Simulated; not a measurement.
# CdN2Br2, PBE: a self-consistent calculation at fixed positions

Program: an electronic-structure code (development build), plane waves with its own PAW datasets. The cell matches entry 9008056 of the Crystallography Open Database, at 1.010 times its volume per atom.

## Input

Lengths are in Å, energies in eV and positions fractional. Keys for the starting density, mixing and convergence are left out.

```yaml
crystal:
  lattice:
    - [4.28906, 4.28906, 0.0]
    - [4.28906, -4.28906, 0.0]
    - [0.0, 0.0, -4.143583]
  atoms:
    - { symbol: Cd, position: [0.0, 0.0, 0.0] }
    - { symbol: "N", position: [0.25, 0.75, 0.0] }
    - { symbol: "N", position: [0.75, 0.25, 0.0] }
    - { symbol: Br, position: [0.233, 0.233, 0.5] }
    - { symbol: Br, position: [0.767, 0.767, 0.5] }
kpoints:
  mp_grid: { grid: [3, 3, 4], shift: [0.0, 0.0, 0.0] }
magnetization:
  spin_polarized: false
scf:
  occupations: { method: tetrahedron }
  lower_state_search: "off"
hamiltonian:
  pseudopotentials: { kind: paw }
  xc: pbe
basis:
  ecutwfc: 420
```

## Result

- Free energy: -14577.2982 eV per cell, -2915.4596 eV per atom (its zero depends on the PAW datasets)
- Valence electrons: 44
- k-points at the start of the run: 12
- Spin: not polarised

Electrons near each atom are the smooth valence density's integral over a sphere (radii in Å: Cd 1.40, N 1.02, Br 1.40). The spheres may overlap, only waves up to 11 Å⁻¹ are summed, and the values aren't ionic charges.

| Atom | Electrons |
|---|---|
| Cd 1 | 18.75 |
| N 2 | 4.17 |
| N 3 | 4.17 |
| Br 4 | 5.85 |
| Br 5 | 5.85 |

Long-wave Fourier components of the smooth valence density, as its integral over the cell times exp(-iG·r), in electrons:

| h k l | d, Å | Re | Im |
|---|---|---|---|
| 0 1 0 | 6.066 | 18.9 | 0.00 |
| 1 0 0 | 6.066 | 18.9 | 0.00 |
| 1 1 0 | 4.289 | 15.3 | 0.00 |
| 1 -1 0 | 4.289 | 16.9 | 0.00 |
| 0 0 1 | 4.144 | 15.0 | 0.00 |
| 0 1 1 | 3.421 | 13.7 | 0.00 |
| 0 1 -1 | 3.421 | 13.7 | 0.00 |
| 1 0 1 | 3.421 | 13.7 | 0.00 |
| 1 0 -1 | 3.421 | 13.7 | 0.00 |
| 0 2 0 | 3.033 | 1.59 | 0.00 |
| 2 0 0 | 3.033 | 1.59 | 0.00 |
| 1 1 1 | 2.980 | 25.2 | 0.00 |
| 1 1 -1 | 2.980 | 25.2 | 0.00 |
| 1 -1 1 | 2.980 | 1.54 | 0.00 |

This state isn't known to be the ground state.
